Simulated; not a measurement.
# Ti2O4, PBE: a self-consistent calculation at fixed positions

Program: an electronic-structure code (development build), plane waves with its own PAW datasets. The cell is strained, with displaced atoms. It was generated, and needn't be a real material.

## Input

Lengths are in Å, energies in eV and positions fractional. Keys for the starting density, mixing and convergence are left out.

```yaml
crystal:
  lattice:
    - [-2.10809399, 1.92339582, 5.03248078]
    - [1.80810851, -2.07667279, 4.97416762]
    - [2.01681444, 1.98539324, -5.09340475]
  atoms:
    - { symbol: Ti, position: [0.00239012, 0.00132329, 0.00339476] }
    - { symbol: Ti, position: [0.74640725, 0.25666777, 0.50494542] }
    - { symbol: O, position: [0.17546054, 0.18652265, 0.00670606] }
    - { symbol: O, position: [0.92936651, 0.43316371, 0.50125091] }
    - { symbol: O, position: [0.56858173, 0.07412184, 0.50689122] }
    - { symbol: O, position: [0.82274919, 0.83264178, 0.00773949] }
kpoints:
  mp_grid: { grid: [5, 5, 7], shift: [0.0, 0.5, 0.0] }
magnetization:
  spin_polarized: false
scf:
  occupations: { method: gaussian, width: 0.1032 }
  lower_state_search: "off"
hamiltonian:
  pseudopotentials: { kind: paw }
  xc: pbe
basis:
  ecutwfc: 420
```

## Result

- Free energy: -7274.9848 eV per cell, -1212.4975 eV per atom (its zero depends on the PAW datasets)
- Energy extrapolated to zero smearing: -7274.9848 eV per cell
- Valence electrons: 48
- k-points at the start of the run: 88
- Spin: not polarised

Electrons near each atom are the smooth valence density's integral over a sphere (radii in Å: Ti 1.40, O 0.95). The spheres may overlap, only waves up to 11 Å⁻¹ are summed, and the values aren't ionic charges.

| Atom | Electrons |
|---|---|
| Ti 1 | 12.29 |
| Ti 2 | 11.98 |
| O 3 | 5.78 |
| O 4 | 5.79 |
| O 5 | 5.77 |
| O 6 | 5.81 |

Long-wave Fourier components of the smooth valence density, as its integral over the cell times exp(-iG·r), in electrons:

| h k l | d, Å | Re | Im |
|---|---|---|---|
| 1 1 -1 | 4.994 | 0.50 | -0.01 |
| 0 1 -1 | 3.678 | 12.7 | 12.4 |
| 1 0 -1 | 3.641 | 13.1 | -11.9 |
| 1 0 0 | 3.596 | 12.3 | 12.2 |
| 0 1 0 | 3.493 | 11.8 | -12.4 |
| 1 -1 0 | 2.798 | 0.01 | -0.23 |
| 0 0 1 | 2.665 | 0.00 | -0.08 |
| 2 1 -2 | 2.590 | -1.77 | -1.82 |
| 1 2 -2 | 2.576 | -1.75 | 1.76 |
| 2 2 -2 | 2.497 | 8.86 | 0.13 |
| 2 1 -1 | 2.493 | -1.53 | 1.41 |
| 2 0 -1 | 2.464 | 2.38 | -0.05 |
| 1 2 -1 | 2.435 | -1.50 | -1.01 |
| 1 1 -2 | 2.418 | 2.29 | 0.03 |

This state isn't known to be the ground state.
